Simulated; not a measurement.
# P4O8, r2SCAN: a self-consistent calculation at fixed positions

Program: an electronic-structure code (development build), plane waves with its own PAW datasets. The cell is a known structure type with other elements put in, then strained and with its atoms displaced. It was generated, and needn't be a real material.

## Input

Lengths are in Å, energies in eV and positions fractional. Keys for the starting density, mixing and convergence are left out.

```yaml
crystal:
  lattice:
    - [6.646485, -0.050552, -0.093021]
    - [-0.050552, 6.188685, -0.055311]
    - [-0.093021, -0.055311, 6.36196]
  atoms:
    - { symbol: P, position: [0.987414, 0.020217, 0.035726] }
    - { symbol: P, position: [0.489466, 0.006474, 0.498619] }
    - { symbol: P, position: [0.489468, 0.497394, 0.998502] }
    - { symbol: P, position: [0.982918, 0.49523, 0.491479] }
    - { symbol: O, position: [0.167899, 0.167067, 0.17653] }
    - { symbol: O, position: [0.340665, 0.805941, 0.665499] }
    - { symbol: O, position: [0.651255, 0.308575, 0.834299] }
    - { symbol: O, position: [0.838226, 0.665838, 0.33233] }
    - { symbol: O, position: [0.824854, 0.862888, 0.822721] }
    - { symbol: O, position: [0.664042, 0.154654, 0.357451] }
    - { symbol: O, position: [0.325981, 0.671283, 0.183859] }
    - { symbol: O, position: [0.162014, 0.326298, 0.669326] }
kpoints:
  mp_grid: { grid: [3, 3, 3], shift: [0.0, 0.5, 0.0] }
magnetization:
  spin_polarized: false
scf:
  occupations: { method: fermi_dirac }
  lower_state_search: "off"
hamiltonian:
  pseudopotentials: { kind: paw }
  xc: r2scan
basis:
  ecutwfc: 500
```

## Result

- Free energy: -7558.2183 eV per cell, -629.8515 eV per atom (its zero depends on the PAW datasets)
- Energy extrapolated to zero smearing: -7558.0263 eV per cell
- Valence electrons: 68
- k-points at the start of the run: 14
- Spin: not polarised

Electrons near each atom are the smooth valence density's integral over a sphere (radii in Å: P 1.39, O 0.95). The spheres may overlap, only waves up to 11 Å⁻¹ are summed, and the values aren't ionic charges.

| Atom | Electrons |
|---|---|
| P 1 | 4.45 |
| P 2 | 4.36 |
| P 3 | 3.96 |
| P 4 | 4.32 |
| O 5 | 5.49 |
| O 6 | 5.33 |
| O 7 | 5.35 |
| O 8 | 5.45 |
| O 9 | 5.33 |
| O 10 | 5.46 |
| O 11 | 5.34 |
| O 12 | 5.33 |

Long-wave Fourier components of the smooth valence density, as its integral over the cell times exp(-iG·r), in electrons:

| h k l | d, Å | Re | Im |
|---|---|---|---|
| 1 0 0 | 6.644 | -0.58 | -0.03 |
| 0 0 1 | 6.359 | -1.87 | -0.73 |
| 0 1 0 | 6.187 | 1.42 | -1.15 |
| 1 0 -1 | 4.662 | 1.12 | 1.38 |
| 1 -1 0 | 4.565 | -0.74 | 2.73 |
| 1 0 1 | 4.529 | -1.06 | -2.02 |
| 1 1 0 | 4.492 | 0.61 | 1.74 |
| 0 1 -1 | 4.475 | -0.76 | -1.08 |
| 0 1 1 | 4.395 | 1.48 | -0.47 |
| 1 1 -1 | 3.727 | 14.5 | -0.25 |
| 1 -1 -1 | 3.720 | 15.2 | 0.76 |
| 1 -1 1 | 3.697 | 11.4 | 0.07 |
| 1 1 1 | 3.614 | 10.9 | 1.35 |
| 2 0 0 | 3.322 | -10.4 | 0.52 |

This state isn't known to be the ground state.
